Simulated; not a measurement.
# BiKPt6Li6, r2SCAN: a self-consistent calculation at fixed positions

Program: an electronic-structure code (development build), plane waves with its own PAW datasets. The cell is disordered. It was generated, and needn't be a real material.

## Input

Lengths are in Å, energies in eV and positions fractional. Keys for the starting density, mixing and convergence are left out.

```yaml
crystal:
  lattice:
    - [6.481882, -0.639515, 1.452279]
    - [1.195178, 5.101293, -0.355777]
    - [0.648567, -0.274023, 5.899061]
  atoms:
    - { symbol: Bi, position: [0.334112, 0.625367, 0.079042] }
    - { symbol: K, position: [0.439621, 0.08474, 0.230092] }
    - { symbol: Pt, position: [0.44024, 0.576373, 0.434093] }
    - { symbol: Pt, position: [0.835759, 0.954663, 0.869539] }
    - { symbol: Pt, position: [0.855803, 0.728814, 0.207213] }
    - { symbol: Pt, position: [0.071224, 0.382476, 0.274189] }
    - { symbol: Pt, position: [0.691804, 0.442594, 0.022101] }
    - { symbol: Pt, position: [0.65644, 0.768781, 0.626904] }
    - { symbol: Li, position: [0.055459, 0.921084, 0.454525] }
    - { symbol: Li, position: [0.819335, 0.1653, 0.237585] }
    - { symbol: Li, position: [0.706765, 0.229679, 0.645377] }
    - { symbol: Li, position: [0.340315, 0.263844, 0.767595] }
    - { symbol: Li, position: [0.170465, 0.724866, 0.79839] }
    - { symbol: Li, position: [0.945467, 0.503023, 0.676105] }
kpoints:
  mp_grid: { grid: [3, 4, 3], shift: [0.5, 0.5, 0.0] }
magnetization:
  spin_polarized: false
scf:
  occupations: { method: fermi_dirac }
  lower_state_search: "off"
hamiltonian:
  pseudopotentials: { kind: paw }
  xc: r2scan
basis:
  ecutwfc: 500
```

## Result

- Free energy: -90397.9724 eV per cell, -6456.9980 eV per atom (its zero depends on the PAW datasets)
- Energy extrapolated to zero smearing: -90397.8819 eV per cell
- Valence electrons: 150
- k-points at the start of the run: 18
- Spin: not polarised

Electrons near each atom are the smooth valence density's integral over a sphere (radii in Å: Bi 1.40, K 1.40, Pt 1.40, Li 1.40). The spheres may overlap, only waves up to 11 Å⁻¹ are summed, and the values aren't ionic charges.

| Atom | Electrons |
|---|---|
| Bi 1 | 13.66 |
| K 2 | 8.31 |
| Pt 3 | 17.54 |
| Pt 4 | 17.50 |
| Pt 5 | 17.76 |
| Pt 6 | 17.56 |
| Pt 7 | 17.73 |
| Pt 8 | 17.51 |
| Li 9 | 3.28 |
| Li 10 | 4.15 |
| Li 11 | 3.47 |
| Li 12 | 2.82 |
| Li 13 | 3.67 |
| Li 14 | 3.81 |

Long-wave Fourier components of the smooth valence density, as its integral over the cell times exp(-iG·r), in electrons:

| h k l | d, Å | Re | Im |
|---|---|---|---|
| 1 0 0 | 6.236 | -5.22 | 28.3 |
| 0 0 1 | 5.566 | 10.4 | -23.3 |
| 0 1 0 | 5.172 | -25.9 | 27.0 |
| 1 0 1 | 5.102 | -7.32 | 5.00 |
| 1 1 0 | 4.312 | -2.67 | 5.60 |
| 0 1 -1 | 4.066 | 6.89 | -28.8 |
| 1 -1 0 | 3.716 | 21.7 | 18.9 |
| 1 1 1 | 3.636 | 7.08 | 17.8 |
| 1 -1 1 | 3.629 | -10.7 | -7.71 |
| 1 0 -1 | 3.590 | 23.5 | 16.9 |
| 0 1 1 | 3.561 | -5.27 | 15.6 |
| 2 0 1 | 3.228 | -11.6 | -4.98 |
| 1 1 -1 | 3.220 | 14.3 | -0.48 |
| 2 0 0 | 3.118 | -7.34 | 13.2 |

This state isn't known to be the ground state.
